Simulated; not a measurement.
# TeFeSbO4ZnB, r2SCAN: a self-consistent calculation at fixed positions

Program: an electronic-structure code (development build), plane waves with its own PAW datasets. The cell is a stack of two films. It was generated, and needn't be a real material.

## Input

Lengths are in Å, energies in eV and positions fractional. Keys for the starting density, mixing and convergence are left out.

```yaml
crystal:
  lattice:
    - [4.516389, 0.033287, -0.014428]
    - [-2.142973, 3.715994, 0.019577]
    - [-0.026293, 0.026964, 8.107753]
  atoms:
    - { symbol: Te, position: [0.794929, 0.582411, 0.101272] }
    - { symbol: Fe, position: [0.129759, 0.259474, 0.323208] }
    - { symbol: Sb, position: [0.50236, 0.938728, 0.209622] }
    - { symbol: O, position: [0.954545, 0.992985, 0.749198] }
    - { symbol: O, position: [0.40245, 0.804156, 0.670799] }
    - { symbol: O, position: [0.762747, 0.342494, 0.59828] }
    - { symbol: O, position: [0.702051, 0.253046, 0.875321] }
    - { symbol: Zn, position: [0.032399, 0.760327, 0.60361] }
    - { symbol: B, position: [0.707981, 0.113105, 0.721354] }
kpoints:
  mp_grid: { grid: [5, 5, 3], shift: [0.0, 0.5, 0.5] }
magnetization:
  spin_polarized: false
scf:
  occupations: { method: fermi_dirac, width: 0.0805 }
  lower_state_search: "off"
hamiltonian:
  pseudopotentials: { kind: paw }
  xc: r2scan
basis:
  ecutwfc: 500
```

## Result

- Free energy: -23724.7402 eV per cell, -2636.0822 eV per atom (its zero depends on the PAW datasets)
- Energy extrapolated to zero smearing: -23724.6274 eV per cell
- Valence electrons: 86
- k-points at the start of the run: 38
- Spin: not polarised

Electrons near each atom are the smooth valence density's integral over a sphere (radii in Å: Te 1.40, Fe 1.40, Sb 1.40, O 0.95, Zn 1.40, B 1.15). The spheres may overlap, only waves up to 11 Å⁻¹ are summed, and the values aren't ionic charges.

| Atom | Electrons |
|---|---|
| Te 1 | 14.12 |
| Fe 2 | 15.27 |
| Sb 3 | 13.34 |
| O 4 | 5.81 |
| O 5 | 5.88 |
| O 6 | 6.05 |
| O 7 | 5.76 |
| Zn 8 | 13.90 |
| B 9 | 6.09 |

Long-wave Fourier components of the smooth valence density, as its integral over the cell times exp(-iG·r), in electrons:

| h k l | d, Å | Re | Im |
|---|---|---|---|
| 0 0 1 | 8.107 | -4.37 | -7.58 |
| 0 0 2 | 4.054 | -19.6 | -19.7 |
| 1 0 0 | 3.929 | 9.70 | 9.69 |
| 1 -1 0 | 3.798 | -9.33 | -5.52 |
| 0 1 0 | 3.732 | 4.99 | 0.56 |
| 1 0 -1 | 3.539 | -3.09 | 8.39 |
| 1 0 1 | 3.533 | -17.4 | 19.5 |
| 1 -1 -1 | 3.451 | -9.79 | 1.88 |
| 1 -1 1 | 3.428 | 8.34 | -11.2 |
| 0 1 1 | 3.399 | -11.1 | 4.34 |
| 0 1 -1 | 3.381 | 3.36 | -1.98 |
| 1 0 -2 | 2.825 | -7.64 | 5.96 |
| 1 0 2 | 2.818 | 14.9 | 9.08 |
| 1 -1 -2 | 2.784 | 18.4 | -27.3 |

This state isn't known to be the ground state.
